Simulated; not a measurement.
# Bi2Cd2I2Se3, r2SCAN: a self-consistent calculation at fixed positions

Program: an electronic-structure code (development build), plane waves with its own PAW datasets. The cell is a crystal's, with a point defect. It was generated, and needn't be a real material.

## Input

Lengths are in Å, energies in eV and positions fractional. Keys for the starting density, mixing and convergence are left out.

```yaml
crystal:
  lattice:
    - [0.001542, 4.259193, -0.010946]
    - [6.908825, -2.127084, 0.000724]
    - [0.165472, 0.02667, -10.334724]
  atoms:
    - { symbol: Bi, position: [0.295034, 0.565691, 0.302266] }
    - { symbol: Bi, position: [0.717304, 0.440928, 0.688781] }
    - { symbol: Cd, position: [0.992762, 0.006649, 0.493024] }
    - { symbol: Cd, position: [0.00057, 0.993524, 0.992754] }
    - { symbol: I, position: [0.367915, 0.718606, 0.92773] }
    - { symbol: I, position: [0.631804, 0.282113, 0.0828] }
    - { symbol: Se, position: [0.934351, 0.840751, 0.24961] }
    - { symbol: Se, position: [0.360381, 0.703736, 0.56727] }
    - { symbol: Se, position: [0.62329, 0.276443, 0.45472] }
kpoints:
  mp_grid: { grid: [5, 3, 2], shift: [0.5, 0.5, 0.5] }
magnetization:
  spin_polarized: false
scf:
  occupations: { method: fermi_dirac }
  lower_state_search: "off"
hamiltonian:
  pseudopotentials: { kind: paw }
  xc: r2scan
basis:
  ecutwfc: 500
```

## Result

- Free energy: -72851.7182 eV per cell, -8094.6354 eV per atom (its zero depends on the PAW datasets)
- Energy extrapolated to zero smearing: -72851.6702 eV per cell
- Valence electrons: 152
- k-points at the start of the run: 15
- Spin: not polarised

Electrons near each atom are the smooth valence density's integral over a sphere (radii in Å: Bi 1.40, Cd 1.40, I 1.40, Se 1.40). The spheres may overlap, only waves up to 11 Å⁻¹ are summed, and the values aren't ionic charges.

| Atom | Electrons |
|---|---|
| Bi 1 | 12.55 |
| Bi 2 | 12.66 |
| Cd 3 | 18.53 |
| Cd 4 | 18.52 |
| I 5 | 15.09 |
| I 6 | 15.08 |
| Se 7 | 14.96 |
| Se 8 | 14.87 |
| Se 9 | 14.98 |

Long-wave Fourier components of the smooth valence density, as its integral over the cell times exp(-iG·r), in electrons:

| h k l | d, Å | Re | Im |
|---|---|---|---|
| 0 0 1 | 10.335 | -10.1 | -14.6 |
| 0 1 0 | 6.909 | 7.90 | 12.4 |
| 0 1 1 | 5.788 | 6.52 | -5.48 |
| 0 1 -1 | 5.700 | 10.9 | 11.5 |
| 0 0 2 | 5.167 | 39.3 | -2.02 |
| 0 1 2 | 4.171 | 22.4 | -7.01 |
| 0 1 -2 | 4.105 | 41.1 | -18.1 |
| 1 0 0 | 4.071 | 4.00 | 5.15 |
| 1 -1 0 | 4.069 | 9.90 | -6.34 |
| 1 0 1 | 3.800 | 5.13 | -12.2 |
| 1 -1 -1 | 3.787 | 6.69 | 10.1 |
| 1 -1 1 | 3.787 | -3.58 | -12.0 |
| 1 0 -1 | 3.775 | 0.77 | 9.70 |
| 0 2 0 | 3.454 | -5.19 | 7.78 |

This state isn't known to be the ground state.
